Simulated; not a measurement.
# ZrRb2Cl6, BLYP: a self-consistent calculation at fixed positions

Program: an electronic-structure code (development build), plane waves with its own PAW datasets. The cell is a known structure type with other elements put in, at an estimated volume, with no exact symmetry. It was generated, and needn't be a real material.

## Input

Lengths are in Å, energies in eV and positions fractional. Keys for the starting density, mixing and convergence are left out.

```yaml
crystal:
  lattice:
    - [-0.0775467, 5.2271344, 5.19070607]
    - [5.00053176, 0.03721782, 5.07594155]
    - [5.04468432, 5.15652244, -0.00693574]
  atoms:
    - { symbol: Zr, position: [0.996536, 0.979121, 0.016599] }
    - { symbol: Rb, position: [0.266811, 0.248723, 0.227948] }
    - { symbol: Rb, position: [0.76373, 0.756471, 0.723829] }
    - { symbol: Cl, position: [0.764521, 0.212142, 0.239486] }
    - { symbol: Cl, position: [0.276116, 0.72735, 0.236708] }
    - { symbol: Cl, position: [0.232853, 0.773382, 0.769109] }
    - { symbol: Cl, position: [0.746159, 0.248723, 0.766956] }
    - { symbol: Cl, position: [0.239422, 0.233179, 0.770055] }
    - { symbol: Cl, position: [0.792787, 0.763055, 0.205705] }
kpoints:
  mp_grid: { grid: [3, 3, 3], shift: [0.5, 0.0, 0.5] }
magnetization:
  spin_polarized: false
scf:
  occupations: { method: cold, width: 0.0868 }
  lower_state_search: "off"
hamiltonian:
  pseudopotentials: { kind: paw }
  xc: blyp
basis:
  ecutwfc: 420
```

## Result

- Free energy: -17280.3159 eV per cell, -1920.0351 eV per atom (its zero depends on the PAW datasets)
- Energy extrapolated to zero smearing: -17280.3159 eV per cell
- Valence electrons: 72
- k-points at the start of the run: 14
- Spin: not polarised

Electrons near each atom are the smooth valence density's integral over a sphere (radii in Å: Zr 1.40, Rb 1.40, Cl 1.28). The spheres may overlap, only waves up to 11 Å⁻¹ are summed, and the values aren't ionic charges.

| Atom | Electrons |
|---|---|
| Zr 1 | 10.34 |
| Rb 2 | 7.43 |
| Rb 3 | 7.43 |
| Cl 4 | 6.32 |
| Cl 5 | 6.22 |
| Cl 6 | 6.32 |
| Cl 7 | 6.23 |
| Cl 8 | 6.24 |
| Cl 9 | 6.41 |

Long-wave Fourier components of the smooth valence density, as the integral over the cell of the density times exp(-iG·r), in electrons:

| h k l | d, Å | Re | Im |
|---|---|---|---|
| 1 0 0 | 6.017 | 11.4 | -0.02 |
| 0 0 1 | 5.909 | 13.8 | -0.73 |
| 1 1 1 | 5.895 | 13.1 | 0.40 |
| 0 1 0 | 5.840 | 12.2 | 1.16 |
| 1 0 1 | 5.172 | 6.98 | -1.04 |
| 1 1 0 | 5.135 | 7.45 | 4.47 |
| 0 1 1 | 5.060 | 7.39 | -0.05 |
| 2 1 1 | 3.683 | 8.71 | 1.95 |
| 1 0 -1 | 3.648 | 8.85 | -0.99 |
| 1 -1 0 | 3.628 | 8.80 | -0.98 |
| 0 1 -1 | 3.607 | 8.39 | 0.37 |
| 1 1 2 | 3.606 | 8.54 | 2.25 |
| 1 2 1 | 3.562 | 8.85 | 1.52 |
| 2 0 1 | 3.141 | 8.94 | -0.60 |

This state isn't known to be the ground state.
